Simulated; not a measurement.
# NaO2Rh, PBE: a self-consistent calculation at fixed positions

Program: an electronic-structure code (development build), plane waves with its own PAW datasets. The cell is strained, with displaced atoms. It was generated, and needn't be a real material.

## Input

Lengths are in Å, energies in eV and positions fractional. Keys for the starting density, mixing and convergence are left out.

```yaml
crystal:
  lattice:
    - [3.079961, -0.001505, -0.002845]
    - [-1.541284, 2.66263, 0.00045]
    - [-0.003886, -1.776458, 5.13769]
  atoms:
    - { symbol: Na, position: [0.060203, 0.982007, 0.979836] }
    - { symbol: O, position: [0.272516, 0.495186, 0.746494] }
    - { symbol: O, position: [0.826597, 0.573196, 0.292514] }
    - { symbol: Rh, position: [0.522812, 0.925603, 0.471374] }
kpoints:
  mp_grid: { grid: [7, 7, 4], shift: [0.0, 0.0, 0.5] }
magnetization:
  spin_polarized: false
scf:
  occupations: { method: fermi_dirac }
  lower_state_search: "off"
hamiltonian:
  pseudopotentials: { kind: paw }
  xc: pbe
basis:
  ecutwfc: 420
```

## Result

- Free energy: -9022.3565 eV per cell, -2255.5891 eV per atom (its zero depends on the PAW datasets)
- Energy extrapolated to zero smearing: -9022.3551 eV per cell
- Valence electrons: 38
- k-points at the start of the run: 98
- Spin: not polarised

Electrons near each atom are the smooth valence density's integral over a sphere (radii in Å: Na 1.40, O 0.95, Rh 1.40). The spheres may overlap, only waves up to 11 Å⁻¹ are summed, and the values aren't ionic charges.

| Atom | Electrons |
|---|---|
| Na 1 | 8.81 |
| O 2 | 5.61 |
| O 3 | 5.76 |
| Rh 4 | 16.63 |

Long-wave Fourier components of the smooth valence density, as the integral over the cell of the density times exp(-iG·r), in electrons:

| h k l | d, Å | Re | Im |
|---|---|---|---|
| 0 0 1 | 5.137 | -7.67 | -1.26 |
| 1 -1 0 | 2.629 | -1.61 | 2.40 |
| 1 0 0 | 2.625 | -2.22 | -1.41 |
| 0 1 -1 | 2.623 | -3.51 | -2.61 |
| 0 0 2 | 2.568 | 7.17 | 6.67 |
| 1 0 -1 | 2.520 | 6.35 | -4.42 |
| 1 -1 1 | 2.519 | 6.42 | -4.31 |
| 0 1 0 | 2.515 | 6.70 | 6.37 |
| 1 -1 -1 | 2.194 | 16.6 | -8.59 |
| 0 1 -2 | 2.191 | 19.9 | 0.21 |
| 1 0 1 | 2.190 | 18.9 | -3.80 |
| 1 0 -2 | 2.018 | -1.03 | 0.12 |
| 1 -1 2 | 2.016 | -0.26 | 0.03 |
| 0 1 1 | 2.014 | 1.95 | -3.56 |

This state isn't known to be the ground state.
